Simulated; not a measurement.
# Au3PbCs, PBE: a self-consistent calculation at fixed positions

Program: an electronic-structure code (development build), plane waves with its own PAW datasets. The cell is a known structure type with other elements put in, at an estimated volume. It was generated, and needn't be a real material.

## Input

Lengths are in Å, energies in eV and positions fractional. Keys for the starting density, mixing and convergence are left out.

```yaml
crystal:
  lattice:
    - [5.405036, 0.0, 0.0]
    - [0.0, 5.405036, 0.0]
    - [0.0, 0.0, 5.405036]
  atoms:
    - { symbol: Au, position: [0.0, 0.5, 0.5] }
    - { symbol: Au, position: [0.5, 0.0, 0.5] }
    - { symbol: Au, position: [0.5, 0.5, 0.0] }
    - { symbol: Pb, position: [0.5, 0.5, 0.5] }
    - { symbol: Cs, position: [0.0, 0.0, 0.0] }
kpoints:
  mp_grid: { grid: [4, 4, 4], shift: [0.0, 0.0, 0.0] }
magnetization:
  spin_polarized: false
scf:
  occupations: { method: fermi_dirac, width: 0.1097 }
  lower_state_search: "off"
hamiltonian:
  pseudopotentials: { kind: paw }
  xc: pbe
basis:
  ecutwfc: 420
```

## Result

- Free energy: -57024.8407 eV per cell, -11404.9681 eV per atom (its zero depends on the PAW datasets)
- Energy extrapolated to zero smearing: -57024.7899 eV per cell
- Valence electrons: 80
- k-points at the start of the run: 10
- Spin: not polarised

Electrons near each atom are the smooth valence density's integral over a sphere (radii in Å: Au 1.40, Pb 1.40, Cs 1.40). The spheres may overlap, only waves up to 11 Å⁻¹ are summed, and the values aren't ionic charges.

| Atom | Electrons |
|---|---|
| Au 1 | 17.81 |
| Au 2 | 17.81 |
| Au 3 | 17.81 |
| Pb 4 | 12.27 |
| Cs 5 | 6.68 |

Long-wave Fourier components of the smooth valence density, as its integral over the cell times exp(-iG·r), in electrons:

| h k l | d, Å | Re | Im |
|---|---|---|---|
| 0 0 1 | 5.405 | -21.3 | 0.00 |
| 0 1 0 | 5.405 | -21.3 | 0.00 |
| 1 0 0 | 5.405 | -21.3 | 0.00 |
| 0 1 1 | 3.822 | -0.38 | 0.00 |
| 0 1 -1 | 3.822 | -0.38 | 0.00 |
| 1 0 1 | 3.822 | -0.38 | 0.00 |
| 1 0 -1 | 3.822 | -0.38 | 0.00 |
| 1 1 0 | 3.822 | -0.38 | 0.00 |
| 1 -1 0 | 3.822 | -0.38 | 0.00 |
| 1 1 1 | 3.121 | 31.9 | 0.00 |
| 1 1 -1 | 3.121 | 31.9 | 0.00 |
| 1 -1 1 | 3.121 | 31.9 | 0.00 |
| 1 -1 -1 | 3.121 | 31.9 | 0.00 |
| 0 0 2 | 2.703 | 40.8 | 0.00 |

This state isn't known to be the ground state.
